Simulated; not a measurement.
# Ga14Rb2, r2SCAN: a self-consistent calculation at fixed positions

Program: an electronic-structure code (development build), plane waves with its own PAW datasets. The cell is a known structure type with other elements put in, at an estimated volume. It was generated, and needn't be a real material.

## Input

Lengths are in Å, energies in eV and positions fractional. Keys for the starting density, mixing and convergence are left out.

```yaml
crystal:
  lattice:
    - [6.59591, 0.0, 0.0]
    - [-3.297955, 5.712228, 0.0]
    - [-3.297955, 1.904076, 9.646439]
  atoms:
    - { symbol: Ga, position: [0.4602, 0.5398, 0.3806] }
    - { symbol: Ga, position: [0.5398, 0.4602, 0.6194] }
    - { symbol: Ga, position: [0.2174, 0.7826, 0.2322] }
    - { symbol: Ga, position: [0.2174, 0.2026, 0.2322] }
    - { symbol: Ga, position: [0.7974, 0.7826, 0.2322] }
    - { symbol: Ga, position: [0.7826, 0.2174, 0.7678] }
    - { symbol: Ga, position: [0.2026, 0.2174, 0.7678] }
    - { symbol: Ga, position: [0.7826, 0.7974, 0.7678] }
    - { symbol: Ga, position: [0.8118, 0.1882, 0.0504] }
    - { symbol: Ga, position: [0.8118, 0.5732, 0.0504] }
    - { symbol: Ga, position: [0.4268, 0.1882, 0.0504] }
    - { symbol: Ga, position: [0.1882, 0.8118, 0.9496] }
    - { symbol: Ga, position: [0.5732, 0.8118, 0.9496] }
    - { symbol: Ga, position: [0.1882, 0.4268, 0.9496] }
    - { symbol: Rb, position: [0.8047, 0.1953, 0.4141] }
    - { symbol: Rb, position: [0.1953, 0.8047, 0.5859] }
kpoints:
  mp_grid: { grid: [3, 3, 2], shift: [0.0, 0.0, 0.0] }
magnetization:
  spin_polarized: false
scf:
  occupations: { method: fermi_dirac }
  lower_state_search: "off"
hamiltonian:
  pseudopotentials: { kind: paw }
  xc: r2scan
basis:
  ecutwfc: 500
```

## Result

- Free energy: -59621.8371 eV per cell, -3726.3648 eV per atom (its zero depends on the PAW datasets)
- Energy extrapolated to zero smearing: -59621.8049 eV per cell
- Valence electrons: 200
- k-points at the start of the run: 8
- Spin: not polarised

Electrons near each atom are the smooth valence density's integral over a sphere (radii in Å: Ga 1.40, Rb 1.40). The spheres may overlap, only waves up to 11 Å⁻¹ are summed, and the values aren't ionic charges.

| Atom | Electrons |
|---|---|
| Ga 1 | 12.10 |
| Ga 2 | 12.10 |
| Ga 3 | 11.98 |
| Ga 4 | 11.98 |
| Ga 5 | 11.98 |
| Ga 6 | 11.98 |
| Ga 7 | 11.98 |
| Ga 8 | 11.98 |
| Ga 9 | 12.24 |
| Ga 10 | 12.24 |
| Ga 11 | 12.24 |
| Ga 12 | 12.24 |
| Ga 13 | 12.24 |
| Ga 14 | 12.24 |
| Rb 15 | 7.51 |
| Rb 16 | 7.51 |

Long-wave Fourier components of the smooth valence density, as its integral over the cell times exp(-iG·r), in electrons:

| h k l | d, Å | Re | Im |
|---|---|---|---|
| 0 0 1 | 9.646 | 47.1 | 0.00 |
| 0 1 0 | 5.604 | -4.85 | 0.00 |
| 1 0 0 | 5.604 | -4.85 | 0.00 |
| 1 -1 -1 | 5.604 | -4.85 | 0.00 |
| 0 1 1 | 5.313 | 21.2 | 0.00 |
| 1 0 -1 | 5.313 | 21.2 | 0.00 |
| 1 -1 0 | 5.313 | 21.2 | 0.00 |
| 0 0 2 | 4.823 | -3.96 | 0.00 |
| 0 1 -1 | 4.483 | 0.85 | 0.00 |
| 1 0 1 | 4.483 | 0.85 | 0.00 |
| 1 -1 -2 | 4.483 | 0.83 | 0.00 |
| 0 1 2 | 4.066 | -24.9 | 0.00 |
| 1 0 -2 | 4.066 | -24.9 | 0.00 |
| 1 -1 1 | 4.066 | -24.9 | 0.00 |

This state isn't known to be the ground state.
